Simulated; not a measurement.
# Re3YAg2O2S2La2, r2SCAN: a self-consistent calculation at fixed positions

Program: an electronic-structure code (development build), plane waves with its own PAW datasets. The cell is a stack of two films. It was generated, and needn't be a real material.

## Input

Lengths are in Å, energies in eV and positions fractional. Keys for the starting density, mixing and convergence are left out.

```yaml
crystal:
  lattice:
    - [4.055421, 0.007472, -0.003124]
    - [-0.007472, -4.101706, 0.010457]
    - [-0.010731, -0.035922, 14.05977]
  atoms:
    - { symbol: Re, position: [0.502579, 0.691589, 0.074057] }
    - { symbol: Re, position: [0.016203, 0.215187, 0.077144] }
    - { symbol: Re, position: [0.517219, 0.206907, 0.218437] }
    - { symbol: "Y", position: [0.997211, 0.707142, 0.215853] }
    - { symbol: Ag, position: [0.704166, 0.384782, 0.390836] }
    - { symbol: Ag, position: [0.19662, 0.858184, 0.391833] }
    - { symbol: O, position: [0.707552, 0.338154, 0.713998] }
    - { symbol: O, position: [0.208025, 0.857162, 0.710248] }
    - { symbol: S, position: [0.719976, 0.875878, 0.512454] }
    - { symbol: S, position: [0.210018, 0.375382, 0.905449] }
    - { symbol: La, position: [0.706873, 0.847625, 0.804485] }
    - { symbol: La, position: [0.213728, 0.361105, 0.61917] }
kpoints:
  mp_grid: { grid: [5, 5, 2], shift: [0.5, 0.5, 0.0] }
magnetization:
  spin_polarized: false
scf:
  occupations: { method: fermi_dirac }
  lower_state_search: "off"
hamiltonian:
  pseudopotentials: { kind: paw }
  xc: r2scan
basis:
  ecutwfc: 500
```

## Result

- Free energy: -67194.1134 eV per cell, -5599.5094 eV per atom (its zero depends on the PAW datasets)
- Energy extrapolated to zero smearing: -67193.9714 eV per cell
- Valence electrons: 140
- k-points at the start of the run: 26
- Spin: not polarised

Electrons near each atom are the smooth valence density's integral over a sphere (radii in Å: Re 1.40, Y 1.40, Ag 1.40, O 0.95, S 1.32, La 1.40). The spheres may overlap, only waves up to 11 Å⁻¹ are summed, and the values aren't ionic charges.

| Atom | Electrons |
|---|---|
| Re 1 | 13.45 |
| Re 2 | 13.50 |
| Re 3 | 13.64 |
| Y 4 | 9.33 |
| Ag 5 | 18.17 |
| Ag 6 | 18.13 |
| O 7 | 5.71 |
| O 8 | 5.71 |
| S 9 | 5.37 |
| S 10 | 5.27 |
| La 11 | 8.18 |
| La 12 | 8.18 |

Long-wave Fourier components of the smooth valence density, as its integral over the cell times exp(-iG·r), in electrons:

| h k l | d, Å | Re | Im |
|---|---|---|---|
| 0 0 1 | 14.060 | -5.76 | -29.2 |
| 0 0 2 | 7.030 | -7.77 | -1.03 |
| 0 0 3 | 4.686 | 7.10 | -36.4 |
| 0 1 0 | 4.102 | -2.25 | -2.18 |
| 1 0 0 | 4.055 | -2.84 | 0.61 |
| 0 1 1 | 3.943 | -3.60 | -1.57 |
| 0 1 -1 | 3.932 | 1.37 | -2.93 |
| 1 0 -1 | 3.898 | -2.51 | -3.97 |
| 1 0 1 | 3.895 | 0.12 | 1.46 |
| 0 1 2 | 3.551 | -10.4 | 3.16 |
| 0 1 -2 | 3.535 | 3.70 | 0.66 |
| 1 0 -2 | 3.515 | 8.98 | -4.13 |
| 0 0 4 | 3.515 | -18.8 | 8.53 |
| 1 0 2 | 3.510 | -1.24 | -3.51 |

This state isn't known to be the ground state.
